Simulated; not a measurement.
# Ni3Se2, PBE: a self-consistent calculation at fixed positions

Program: an electronic-structure code (development build), plane waves with its own PAW datasets. The cell matches entry 1540091 of the Crystallography Open Database, at 1.040 times its volume per atom.

## Input

Lengths are in Å, energies in eV and positions fractional. Keys for the starting density, mixing and convergence are left out.

```yaml
crystal:
  lattice:
    - [3.054004, 1.763228, 2.447995]
    - [-3.054004, 1.763228, 2.447995]
    - [0.0, -3.526455, 2.447995]
  atoms:
    - { symbol: Ni, position: [0.25, 0.75, 0.0] }
    - { symbol: Ni, position: [1.0, 0.25, 0.75] }
    - { symbol: Ni, position: [0.75, 1.0, 0.25] }
    - { symbol: Se, position: [0.26, 0.26, 0.26] }
    - { symbol: Se, position: [0.74, 0.74, 0.74] }
kpoints:
  mp_grid: { grid: [4, 4, 4], shift: [0.0, 0.0, 0.0] }
magnetization:
  spin_polarized: false
scf:
  occupations: { method: fermi_dirac }
  lower_state_search: "off"
hamiltonian:
  pseudopotentials: { kind: paw }
  xc: pbe
basis:
  ecutwfc: 420
```

## Result

- Free energy: -28458.6155 eV per cell, -5691.7231 eV per atom (its zero depends on the PAW datasets)
- Energy extrapolated to zero smearing: -28458.5689 eV per cell
- Valence electrons: 86
- k-points at the start of the run: 13
- Spin: not polarised

Electrons near each atom are the smooth valence density's integral over a sphere (radii in Å: Ni 1.38, Se 1.40). The spheres may overlap, only waves up to 11 Å⁻¹ are summed, and the values aren't ionic charges.

| Atom | Electrons |
|---|---|
| Ni 1 | 17.81 |
| Ni 2 | 17.81 |
| Ni 3 | 17.81 |
| Se 4 | 15.28 |
| Se 5 | 15.28 |

Long-wave Fourier components of the smooth valence density, as its integral over the cell times exp(-iG·r), in electrons:

| h k l | d, Å | Re | Im |
|---|---|---|---|
| 0 0 1 | 4.292 | 13.9 | 0.00 |
| 0 1 0 | 4.292 | 13.9 | 0.00 |
| 1 0 0 | 4.292 | 13.9 | 0.00 |
| 0 1 -1 | 3.054 | 8.15 | 27.4 |
| 1 0 -1 | 3.054 | 8.15 | -27.4 |
| 1 -1 0 | 3.054 | 8.15 | 27.4 |
| 0 1 1 | 3.016 | -7.90 | 0.00 |
| 1 0 1 | 3.016 | -7.90 | 0.00 |
| 1 1 0 | 3.016 | -7.90 | 0.00 |
| 1 1 -1 | 2.488 | -13.4 | 0.00 |
| 1 -1 1 | 2.488 | -13.4 | 0.00 |
| 1 -1 -1 | 2.488 | -13.4 | 0.00 |
| 1 1 1 | 2.448 | 39.9 | 0.00 |
| 0 0 2 | 2.146 | -27.6 | 0.00 |

This state isn't known to be the ground state.
